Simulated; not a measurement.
# LaBAl2Ru2, PBE: a self-consistent calculation at fixed positions

Program: an electronic-structure code (development build), plane waves with its own PAW datasets. The cell is strained, with displaced atoms. It was generated, and needn't be a real material.

## Input

Lengths are in Å, energies in eV and positions fractional. Keys for the starting density, mixing and convergence are left out.

```yaml
crystal:
  lattice:
    - [4.064079, -0.00116, 0.015548]
    - [-0.00116, 4.124165, 0.002433]
    - [0.020905, 0.003271, 5.551907]
  atoms:
    - { symbol: La, position: [0.013938, 0.994152, 0.491499] }
    - { symbol: B, position: [0.979871, 0.987091, 0.998301] }
    - { symbol: Al, position: [0.509478, 0.490589, 0.25345] }
    - { symbol: Al, position: [0.510527, 0.483273, 0.744651] }
    - { symbol: Ru, position: [0.01629, 0.468313, 0.996435] }
    - { symbol: Ru, position: [0.504304, 0.989473, 0.994777] }
kpoints:
  mp_grid: { grid: [5, 5, 3], shift: [0.5, 0.5, 0.5] }
magnetization:
  spin_polarized: false
scf:
  occupations: { method: fermi_dirac }
  lower_state_search: "off"
hamiltonian:
  pseudopotentials: { kind: paw }
  xc: pbe
basis:
  ecutwfc: 420
```

## Result

- Free energy: -19241.5693 eV per cell, -3206.9282 eV per atom (its zero depends on the PAW datasets)
- Energy extrapolated to zero smearing: -19241.5233 eV per cell
- Valence electrons: 52
- k-points at the start of the run: 38
- Spin: not polarised

Electrons near each atom are the smooth valence density's integral over a sphere (radii in Å: La 1.40, B 1.15, Al 1.40, Ru 1.40). The spheres may overlap, only waves up to 11 Å⁻¹ are summed, and the values aren't ionic charges.

| Atom | Electrons |
|---|---|
| La 1 | 8.30 |
| B 2 | 3.41 |
| Al 3 | 2.58 |
| Al 4 | 2.62 |
| Ru 5 | 15.70 |
| Ru 6 | 15.72 |

Long-wave Fourier components of the smooth valence density, as its integral over the cell times exp(-iG·r), in electrons:

| h k l | d, Å | Re | Im |
|---|---|---|---|
| 0 0 1 | 5.552 | 21.8 | 0.36 |
| 0 1 0 | 4.124 | 5.80 | -1.44 |
| 1 0 0 | 4.064 | 5.46 | -1.04 |
| 0 1 1 | 3.312 | -2.83 | -1.56 |
| 0 1 -1 | 3.309 | -2.96 | -1.32 |
| 1 0 1 | 3.291 | -3.11 | -0.52 |
| 1 0 -1 | 3.268 | -3.04 | 0.17 |
| 1 -1 0 | 2.896 | -12.4 | 3.17 |
| 1 1 0 | 2.894 | -12.8 | -1.15 |
| 0 0 2 | 2.776 | 21.7 | 1.37 |
| 1 1 1 | 2.573 | -18.3 | -1.34 |
| 1 -1 1 | 2.572 | -18.0 | 3.08 |
| 1 -1 -1 | 2.562 | -17.7 | 4.23 |
| 1 1 -1 | 2.560 | -18.2 | -0.15 |

This state isn't known to be the ground state.
